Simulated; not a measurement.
# Au4S6Te2, PBE: a self-consistent calculation at fixed positions

Program: an electronic-structure code (development build), plane waves with its own PAW datasets. The cell is a known structure type with other elements put in, then strained and with its atoms displaced. It was generated, and needn't be a real material.

## Input

Lengths are in Å, energies in eV and positions fractional. Keys for the starting density, mixing and convergence are left out.

```yaml
crystal:
  lattice:
    - [3.260685, 5.558179, 0.020727]
    - [3.297564, -5.579806, -0.020699]
    - [3.077408, -0.035231, -6.743625]
  atoms:
    - { symbol: Au, position: [0.507691, 0.930201, 0.890756] }
    - { symbol: Au, position: [0.927618, 0.495623, 0.38073] }
    - { symbol: S, position: [0.806645, 0.031265, 0.543094] }
    - { symbol: S, position: [0.052654, 0.812021, 0.077733] }
    - { symbol: Au, position: [0.142599, 0.228408, 0.89079] }
    - { symbol: Au, position: [0.29814, 0.17151, 0.38526] }
    - { symbol: Te, position: [0.567807, 0.781142, 0.36007] }
    - { symbol: Te, position: [0.814066, 0.59494, 0.925312] }
    - { symbol: S, position: [0.773244, 0.245565, 0.050348] }
    - { symbol: S, position: [0.247961, 0.754789, 0.502936] }
    - { symbol: S, position: [0.486994, 0.429385, 0.54844] }
    - { symbol: S, position: [0.423258, 0.515915, 0.102922] }
kpoints:
  mp_grid: { grid: [4, 4, 3], shift: [0.5, 0.0, 0.5] }
magnetization:
  spin_polarized: false
scf:
  occupations: { method: fermi_dirac }
  lower_state_search: "off"
hamiltonian:
  pseudopotentials: { kind: paw }
  xc: pbe
basis:
  ecutwfc: 420
```

## Result

- Free energy: -71962.9336 eV per cell, -5996.9111 eV per atom (its zero depends on the PAW datasets)
- Energy extrapolated to zero smearing: -71962.9288 eV per cell
- Valence electrons: 144
- k-points at the start of the run: 24
- Spin: not polarised

Electrons near each atom are the smooth valence density's integral over a sphere (radii in Å: Au 1.40, S 1.32, Te 1.40). The spheres may overlap, only waves up to 11 Å⁻¹ are summed, and the values aren't ionic charges.

| Atom | Electrons |
|---|---|
| Au 1 | 17.77 |
| Au 2 | 17.90 |
| S 3 | 5.28 |
| S 4 | 5.65 |
| Au 5 | 17.80 |
| Au 6 | 18.02 |
| Te 7 | 14.74 |
| Te 8 | 14.56 |
| S 9 | 5.66 |
| S 10 | 5.83 |
| S 11 | 5.76 |
| S 12 | 5.54 |

Long-wave Fourier components of the smooth valence density, as its integral over the cell times exp(-iG·r), in electrons:

| h k l | d, Å | Re | Im |
|---|---|---|---|
| 0 0 1 | 6.744 | 3.13 | -9.72 |
| 1 -1 0 | 5.569 | 1.71 | -0.94 |
| 0 1 0 | 5.266 | -2.11 | -1.87 |
| 1 0 0 | 5.253 | -5.07 | -2.44 |
| 0 1 1 | 5.183 | 9.35 | 11.7 |
| 1 0 1 | 5.144 | 3.70 | 6.63 |
| 1 -1 -1 | 4.310 | 8.32 | 1.20 |
| 1 -1 1 | 4.278 | -6.20 | 4.00 |
| 1 0 -1 | 3.565 | 3.39 | 5.04 |
| 0 1 -1 | 3.560 | 1.70 | -9.11 |
| 0 1 2 | 3.485 | 1.66 | 2.83 |
| 1 0 2 | 3.464 | 8.25 | 0.69 |
| 0 0 2 | 3.372 | 25.1 | 58.2 |
| 1 1 1 | 3.278 | -2.29 | -4.30 |

This state isn't known to be the ground state.
